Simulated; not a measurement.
# CsCuGa3, PBE: a self-consistent calculation at fixed positions

Program: an electronic-structure code (development build), plane waves with its own PAW datasets. The cell is a known structure type with other elements put in, at an estimated volume. It was generated, and needn't be a real material.

## Input

Lengths are in Å, energies in eV and positions fractional. Keys for the starting density, mixing and convergence are left out.

```yaml
crystal:
  lattice:
    - [0.0, 4.418679, 0.0]
    - [4.418679, 0.0, 0.0]
    - [2.209339, 2.209339, -5.649504]
  atoms:
    - { symbol: Cs, position: [0.11609, 0.11609, 0.76782] }
    - { symbol: Cu, position: [0.5141, 0.5141, 0.9718] }
    - { symbol: Ga, position: [0.86627, 0.36627, 0.26746] }
    - { symbol: Ga, position: [0.36627, 0.86627, 0.26746] }
    - { symbol: Ga, position: [0.7359, 0.7359, 0.5282] }
kpoints:
  mp_grid: { grid: [5, 5, 3], shift: [0.5, 0.5, 0.0] }
magnetization:
  spin_polarized: false
scf:
  occupations: { method: fermi_dirac }
  lower_state_search: "off"
hamiltonian:
  pseudopotentials: { kind: paw }
  xc: pbe
basis:
  ecutwfc: 420
```

## Result

- Free energy: -23644.3306 eV per cell, -4728.8661 eV per atom (its zero depends on the PAW datasets)
- Energy extrapolated to zero smearing: -23644.2680 eV per cell
- Valence electrons: 67
- k-points at the start of the run: 24
- Spin: not polarised

Electrons near each atom are the smooth valence density's integral over a sphere (radii in Å: Cs 1.40, Cu 1.40, Ga 1.40). The spheres may overlap, only waves up to 11 Å⁻¹ are summed, and the values aren't ionic charges.

| Atom | Electrons |
|---|---|
| Cs 1 | 6.78 |
| Cu 2 | 18.34 |
| Ga 3 | 11.91 |
| Ga 4 | 11.91 |
| Ga 5 | 12.08 |

Long-wave Fourier components of the smooth valence density, as its integral over the cell times exp(-iG·r), in electrons:

| h k l | d, Å | Re | Im |
|---|---|---|---|
| 0 0 1 | 5.649 | 4.06 | -11.4 |
| 0 1 0 | 4.115 | -13.6 | 8.70 |
| 0 1 1 | 4.115 | -13.6 | -8.70 |
| 1 0 0 | 4.115 | -13.6 | 8.70 |
| 1 0 1 | 4.115 | -13.6 | -8.70 |
| 1 1 1 | 3.124 | 8.82 | 0.00 |
| 1 -1 0 | 3.124 | 8.82 | 0.00 |
| 0 1 2 | 2.866 | -13.0 | 6.97 |
| 0 1 -1 | 2.866 | -13.0 | -6.98 |
| 1 0 2 | 2.866 | -13.0 | 6.97 |
| 1 0 -1 | 2.866 | -13.0 | -6.98 |
| 0 0 2 | 2.825 | 1.88 | 6.25 |
| 1 1 0 | 2.734 | 7.39 | -23.4 |
| 1 1 2 | 2.734 | 7.39 | 23.4 |

This state isn't known to be the ground state.
